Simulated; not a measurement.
# Co2C2O6Be, a composed functional: a self-consistent calculation at fixed positions

Program: an electronic-structure code (development build), plane waves with its own PAW datasets. The cell is a crystal's, with a point defect. It was generated, and needn't be a real material.

## Input

Lengths are in Å, energies in eV and positions fractional. Keys for the starting density, mixing and convergence are left out.

```yaml
crystal:
  lattice:
    - [4.789241, -0.000173, -0.015628]
    - [-2.39477, 4.150672, -0.006418]
    - [-2.411399, 1.366024, 5.146752]
  atoms:
    - { symbol: Co, position: [0.001142, 0.999007, 0.00245] }
    - { symbol: Co, position: [0.50016, 0.498996, 0.503078] }
    - { symbol: C, position: [0.2449, 0.745137, 0.745925] }
    - { symbol: C, position: [0.751294, 0.244819, 0.257512] }
    - { symbol: O, position: [0.528604, 0.754414, 0.751758] }
    - { symbol: O, position: [0.248005, 0.022344, 0.758657] }
    - { symbol: O, position: [0.980472, 0.472048, 0.750103] }
    - { symbol: O, position: [0.469462, 0.250869, 0.251051] }
    - { symbol: O, position: [0.74873, 0.972478, 0.256391] }
    - { symbol: O, position: [0.030969, 0.526529, 0.249439] }
    - { symbol: Be, position: [0.67991, 0.260952, 0.912276] }
kpoints:
  mp_grid: { grid: [5, 5, 4], shift: [0.0, 0.5, 0.5] }
magnetization:
  spin_polarized: false
scf:
  occupations: { method: methfessel_paxton, width: 0.0386 }
  lower_state_search: "off"
hamiltonian:
  pseudopotentials: { kind: paw }
  xc: { exchange: { rpw86: 0.75, rpbe: 0.25 }, correlation: pbe }
total_charge: 2
basis:
  ecutwfc: 420
```

## Result

- Free energy: -14340.1186 eV per cell, -1303.6471 eV per atom (its zero depends on the PAW datasets)
- Energy extrapolated to zero smearing: -14340.1185 eV per cell
- Valence electrons: 78
- k-points at the start of the run: 50
- Spin: not polarised

Electrons near each atom are the smooth valence density's integral over a sphere (radii in Å: Co 1.39, C 1.06, O 0.95, Be 1.31). The spheres may overlap, only waves up to 11 Å⁻¹ are summed, and the values aren't ionic charges.

| Atom | Electrons |
|---|---|
| Co 1 | 16.20 |
| Co 2 | 16.15 |
| C 3 | 5.45 |
| C 4 | 5.48 |
| O 5 | 5.80 |
| O 6 | 5.82 |
| O 7 | 5.93 |
| O 8 | 5.75 |
| O 9 | 5.84 |
| O 10 | 5.75 |
| Be 11 | 2.68 |

Long-wave Fourier components of the smooth valence density, as its integral over the cell times exp(-iG·r), in electrons:

| h k l | d, Å | Re | Im |
|---|---|---|---|
| 0 0 1 | 5.144 | 0.86 | 0.57 |
| 0 1 0 | 4.015 | 0.10 | -0.76 |
| 1 -1 -1 | 4.008 | -0.59 | -0.20 |
| 1 0 0 | 3.997 | -0.21 | 0.25 |
| 1 0 -1 | 3.667 | 16.0 | 0.37 |
| 1 -1 0 | 3.650 | 15.2 | -0.05 |
| 0 1 1 | 3.645 | 16.1 | -0.76 |
| 0 1 -1 | 2.835 | 33.4 | 0.30 |
| 1 -1 -2 | 2.828 | 33.0 | 0.33 |
| 1 0 1 | 2.812 | 32.9 | -0.58 |
| 0 0 2 | 2.572 | -3.82 | 0.26 |
| 1 0 -2 | 2.487 | 0.11 | 0.35 |
| 1 -1 1 | 2.474 | -0.05 | -0.58 |
| 0 1 2 | 2.469 | 0.29 | 0.73 |

This state isn't known to be the ground state.
